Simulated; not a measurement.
# Bi4La4Ca2, RPBE: a self-consistent calculation at fixed positions

Program: an electronic-structure code (development build), plane waves with its own PAW datasets. The cell is a known structure type with other elements put in, at an estimated volume. It was generated, and needn't be a real material.

## Input

Lengths are in Å, energies in eV and positions fractional. Keys for the starting density, mixing and convergence are left out.

```yaml
crystal:
  lattice:
    - [8.878874, 0.0, 0.0]
    - [0.0, 8.878874, 0.0]
    - [0.0, 0.0, 4.442408]
  atoms:
    - { symbol: Bi, position: [0.3805, 0.8805, 0.0] }
    - { symbol: Bi, position: [0.1195, 0.3805, 0.0] }
    - { symbol: Bi, position: [0.6195, 0.1195, 0.0] }
    - { symbol: Bi, position: [0.8805, 0.6195, 0.0] }
    - { symbol: La, position: [0.17368, 0.67368, 0.5] }
    - { symbol: La, position: [0.32632, 0.17368, 0.5] }
    - { symbol: La, position: [0.82632, 0.32632, 0.5] }
    - { symbol: La, position: [0.67368, 0.82632, 0.5] }
    - { symbol: Ca, position: [0.0, 0.0, 0.0] }
    - { symbol: Ca, position: [0.5, 0.5, 0.0] }
kpoints:
  mp_grid: { grid: [2, 2, 4], shift: [0.0, 0.0, 0.0] }
magnetization:
  spin_polarized: false
scf:
  occupations: { method: cold, width: 0.1288 }
  lower_state_search: "off"
hamiltonian:
  pseudopotentials: { kind: paw }
  xc: rpbe
basis:
  ecutwfc: 420
```

## Result

- Free energy: -78337.1221 eV per cell, -7833.7122 eV per atom (its zero depends on the PAW datasets)
- Energy extrapolated to zero smearing: -78337.1215 eV per cell
- Valence electrons: 124
- k-points at the start of the run: 9
- Spin: not polarised

Electrons near each atom are the smooth valence density's integral over a sphere (radii in Å: Bi 1.40, La 1.40, Ca 1.40). The spheres may overlap, only waves up to 11 Å⁻¹ are summed, and the values aren't ionic charges.

| Atom | Electrons |
|---|---|
| Bi 1 | 12.99 |
| Bi 2 | 12.99 |
| Bi 3 | 12.99 |
| Bi 4 | 12.99 |
| La 5 | 8.17 |
| La 6 | 8.17 |
| La 7 | 8.17 |
| La 8 | 8.17 |
| Ca 9 | 8.35 |
| Ca 10 | 8.35 |

Long-wave Fourier components of the smooth valence density, as its integral over the cell times exp(-iG·r), in electrons:

| h k l | d, Å | Re | Im |
|---|---|---|---|
| 1 1 0 | 6.278 | -17.7 | 0.00 |
| 1 -1 0 | 6.278 | -17.7 | 0.00 |
| 0 0 1 | 4.442 | 32.1 | 0.00 |
| 0 2 0 | 4.439 | 2.31 | 0.00 |
| 2 0 0 | 4.439 | 2.31 | 0.00 |
| 1 2 0 | 3.971 | 10.8 | 0.00 |
| 1 -2 0 | 3.971 | -10.8 | 0.00 |
| 2 1 0 | 3.971 | -10.8 | 0.00 |
| 2 -1 0 | 3.971 | 10.8 | 0.00 |
| 1 1 1 | 3.626 | -3.09 | 0.00 |
| 1 1 -1 | 3.626 | -3.09 | 0.00 |
| 1 -1 1 | 3.626 | -3.09 | 0.00 |
| 1 -1 -1 | 3.626 | -3.09 | 0.00 |
| 0 2 1 | 3.140 | 23.3 | 0.00 |

This state isn't known to be the ground state.
